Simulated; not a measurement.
# CuAuO2NbS2, a composed functional: a self-consistent calculation at fixed positions

Program: an electronic-structure code (development build), plane waves with its own PAW datasets. The cell is a stack of two films. It was generated, and needn't be a real material.

## Input

Lengths are in Å, energies in eV and positions fractional. Keys for the starting density, mixing and convergence are left out.

```yaml
crystal:
  lattice:
    - [5.843142, 0.004988, 0.002923]
    - [-0.520834, -3.418507, -0.007789]
    - [0.003246, 0.014538, 6.544555]
  atoms:
    - { symbol: Cu, position: [0.235352, 0.187822, 0.316771] }
    - { symbol: Au, position: [0.769154, 0.38276, 0.054471] }
    - { symbol: O, position: [0.581457, 0.305982, 0.379873] }
    - { symbol: O, position: [0.953417, 0.911654, 0.248111] }
    - { symbol: Nb, position: [0.116152, 0.418139, 0.686135] }
    - { symbol: S, position: [0.35485, 0.949186, 0.883455] }
    - { symbol: S, position: [0.876021, 0.889524, 0.543975] }
kpoints:
  mp_grid: { grid: [3, 5, 3], shift: [0.5, 0.0, 0.5] }
magnetization:
  spin_polarized: false
scf:
  occupations: { method: fermi_dirac, width: 0.041 }
  lower_state_search: "off"
hamiltonian:
  pseudopotentials: { kind: paw }
  xc: { exchange: r2scan, correlation: pbe }
basis:
  ecutwfc: 500
```

## Result

- Free energy: -27297.6735 eV per cell, -3899.6676 eV per atom (its zero depends on the PAW datasets)
- Energy extrapolated to zero smearing: -27297.6629 eV per cell
- Valence electrons: 75
- k-points at the start of the run: 23
- Spin: not polarised

Electrons near each atom are the smooth valence density's integral over a sphere (radii in Å: Cu 1.40, Au 1.40, O 0.95, Nb 1.40, S 1.32). The spheres may overlap, only waves up to 11 Å⁻¹ are summed, and the values aren't ionic charges.

| Atom | Electrons |
|---|---|
| Cu 1 | 18.67 |
| Au 2 | 17.51 |
| O 3 | 5.42 |
| O 4 | 5.57 |
| Nb 5 | 11.16 |
| S 6 | 5.26 |
| S 7 | 5.41 |

Long-wave Fourier components of the smooth valence density, as its integral over the cell times exp(-iG·r), in electrons:

| h k l | d, Å | Re | Im |
|---|---|---|---|
| 0 0 1 | 6.545 | -0.67 | -16.6 |
| 1 0 0 | 5.776 | 12.2 | -4.07 |
| 1 0 1 | 4.331 | -2.45 | 17.5 |
| 1 0 -1 | 4.330 | -2.82 | 14.4 |
| 0 1 0 | 3.418 | -2.59 | -25.6 |
| 0 0 2 | 3.272 | -6.86 | 4.03 |
| 1 -1 0 | 3.159 | 6.66 | -12.8 |
| 0 1 -1 | 3.035 | 6.29 | 9.45 |
| 0 1 1 | 3.024 | -20.6 | -6.38 |
| 2 0 0 | 2.888 | -18.8 | -3.00 |
| 1 -1 1 | 2.849 | -30.6 | -21.2 |
| 1 0 2 | 2.848 | 9.17 | 11.5 |
| 1 0 -2 | 2.847 | -21.3 | 30.5 |
| 1 -1 -1 | 2.840 | -1.03 | 10.0 |

This state isn't known to be the ground state.
